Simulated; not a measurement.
# Rh2C2Mg, r2SCANh: a self-consistent calculation at fixed positions

Program: an electronic-structure code (development build), plane waves with its own PAW datasets. The cell is a known structure type with other elements put in, at an estimated volume. It was generated, and needn't be a real material.

## Input

Lengths are in Å, energies in eV and positions fractional. Keys for the starting density, mixing and convergence are left out.

```yaml
crystal:
  lattice:
    - [3.3641, 0.0, 0.0]
    - [-1.68205, 2.913399, 0.0]
    - [0.0, 0.0, 5.79478]
  atoms:
    - { symbol: Rh, position: [0.33333, 0.66667, 0.3773] }
    - { symbol: Rh, position: [0.66667, 0.33333, 0.6227] }
    - { symbol: C, position: [0.33333, 0.66667, 0.7346] }
    - { symbol: C, position: [0.66667, 0.33333, 0.2654] }
    - { symbol: Mg, position: [0.0, 0.0, 0.0] }
kpoints:
  mp_grid: { grid: [4, 4, 2], shift: [0, 0, 0] }
magnetization:
  spin_polarized: false
scf:
  occupations: { method: gaussian, width: 0.024 }
hamiltonian:
  pseudopotentials: { kind: paw }
  xc: r2scanh
basis:
  ecutwfc: 500
```

## Result

The hybrid ran on the mesh above. Its free energy and density were then corrected to a 6×6×3 mesh, by adding the change that an r2SCAN run showed between the two meshes.

- Free energy: -15256.1657 eV per cell, -3051.2331 eV per atom (its zero depends on the PAW datasets)
- Valence electrons: 52
- k-points at the start of the run: 8
- Spin: not polarised

Electrons near each atom are the smooth valence density's integral over a sphere (radii in Å: Rh 1.40, C 1.06, Mg 1.40). The spheres may overlap, only waves up to 11 Å⁻¹ are summed, and the values aren't ionic charges.

| Atom | Electrons |
|---|---|
| Rh 1 | 17.22 |
| Rh 2 | 17.22 |
| C 3 | 3.91 |
| C 4 | 3.91 |
| Mg 5 | 9.05 |

Long-wave Fourier components of the smooth valence density, as its integral over the cell times exp(-iG·r), in electrons:

| h k l | d, Å | Re | Im |
|---|---|---|---|
| 0 0 1 | 5.795 | -13.1 | 0.00 |
| 0 1 0 | 2.913 | -5.72 | 0.00 |
| 1 0 0 | 2.913 | -5.72 | 0.00 |
| 1 -1 0 | 2.913 | -5.72 | 0.00 |
| 0 0 2 | 2.897 | 3.07 | 0.00 |
| 0 1 1 | 2.603 | 21.5 | 0.00 |
| 0 1 -1 | 2.603 | 5.54 | 0.00 |
| 1 0 1 | 2.603 | 5.54 | 0.00 |
| 1 0 -1 | 2.603 | 21.5 | 0.00 |
| 1 -1 1 | 2.603 | 21.5 | 0.00 |
| 1 -1 -1 | 2.603 | 5.54 | 0.00 |
| 0 1 2 | 2.054 | -4.79 | 0.00 |
| 0 1 -2 | 2.054 | 18.5 | 0.00 |
| 1 0 2 | 2.054 | 18.5 | 0.00 |

This state isn't known to be the ground state.
